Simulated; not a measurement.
# RbTiF4, B3LYP5: a self-consistent calculation at fixed positions

Program: an electronic-structure code (development build), plane waves with its own PAW datasets. The cell is a known structure type with other elements put in, at an estimated volume. It was generated, and needn't be a real material.

## Input

Lengths are in Å, energies in eV and positions fractional. Keys for the starting density, mixing and convergence are left out.

```yaml
crystal:
  lattice:
    - [3.711862, 0.0, 0.0]
    - [0.0, 3.711862, 0.0]
    - [0.0, 0.0, 6.397905]
  atoms:
    - { symbol: Rb, position: [0.5, 0.5, 0.5], spin: 0.0 }
    - { symbol: Ti, position: [0.0, 0.0, 0.0], spin: 1.0 }
    - { symbol: F, position: [0.5, 0.0, 0.0], spin: 0.0 }
    - { symbol: F, position: [0.0, 0.5, 0.0], spin: 0.0 }
    - { symbol: F, position: [0.0, 0.0, 0.277], spin: 0.0 }
    - { symbol: F, position: [0.0, 0.0, 0.723], spin: 0.0 }
kpoints:
  mp_grid: { grid: [5, 5, 3], shift: [0, 0, 0] }
magnetization:
  spin_polarized: true
scf:
  occupations: { method: fermi_dirac }
hamiltonian:
  pseudopotentials: { kind: paw }
  xc: b3lyp5
basis:
  ecutwfc: 420
```

## Result

- Free energy: -9025.4302 eV per cell, -1504.2384 eV per atom (its zero depends on the PAW datasets)
- Energy extrapolated to zero smearing: -9025.4302 eV per cell
- Valence electrons: 49
- k-points at the start of the run: 12
- Spin: collinear
- Total spin moment of the cell: about 1.0 μB

Electrons near each atom are the smooth valence density's integral over a sphere (radii in Å: Rb 1.40, Ti 1.40, F 0.96). The spheres may overlap, only waves up to 11 Å⁻¹ are summed, and the values aren't ionic charges. The spin moments are the program's own, from other spheres that don't overlap.

| Atom | Electrons | Spin moment, μB |
|---|---|---|
| Rb 1 | 7.43 | 0.00 |
| Ti 2 | 13.24 | 0.64 |
| F 3 | 6.89 | 0.04 |
| F 4 | 6.89 | 0.04 |
| F 5 | 6.83 | -0.01 |
| F 6 | 6.83 | -0.01 |

Long-wave Fourier components of the smooth valence density, as its integral over the cell times exp(-iG·r), in electrons:

| h k l | d, Å | Re | Im |
|---|---|---|---|
| 0 0 1 | 6.398 | 14.3 | 0.00 |
| 0 1 0 | 3.712 | 15.2 | 0.00 |
| 1 0 0 | 3.712 | 15.2 | 0.00 |
| 0 1 1 | 3.211 | 10.1 | 0.00 |
| 0 1 -1 | 3.211 | 10.1 | 0.00 |
| 1 0 1 | 3.211 | 10.1 | 0.00 |
| 1 0 -1 | 3.211 | 10.1 | 0.00 |
| 0 0 2 | 3.199 | 12.8 | 0.00 |
| 1 1 0 | 2.625 | 9.93 | 0.00 |
| 1 -1 0 | 2.625 | 9.93 | 0.00 |
| 1 1 1 | 2.428 | -8.26 | 0.00 |
| 1 1 -1 | 2.428 | -8.26 | 0.00 |
| 1 -1 1 | 2.428 | -8.26 | 0.00 |
| 1 -1 -1 | 2.428 | -8.26 | 0.00 |

This state isn't known to be the ground state. A hybrid can settle in a wrong state on a partly filled d or f shell, so these values are doubtful.
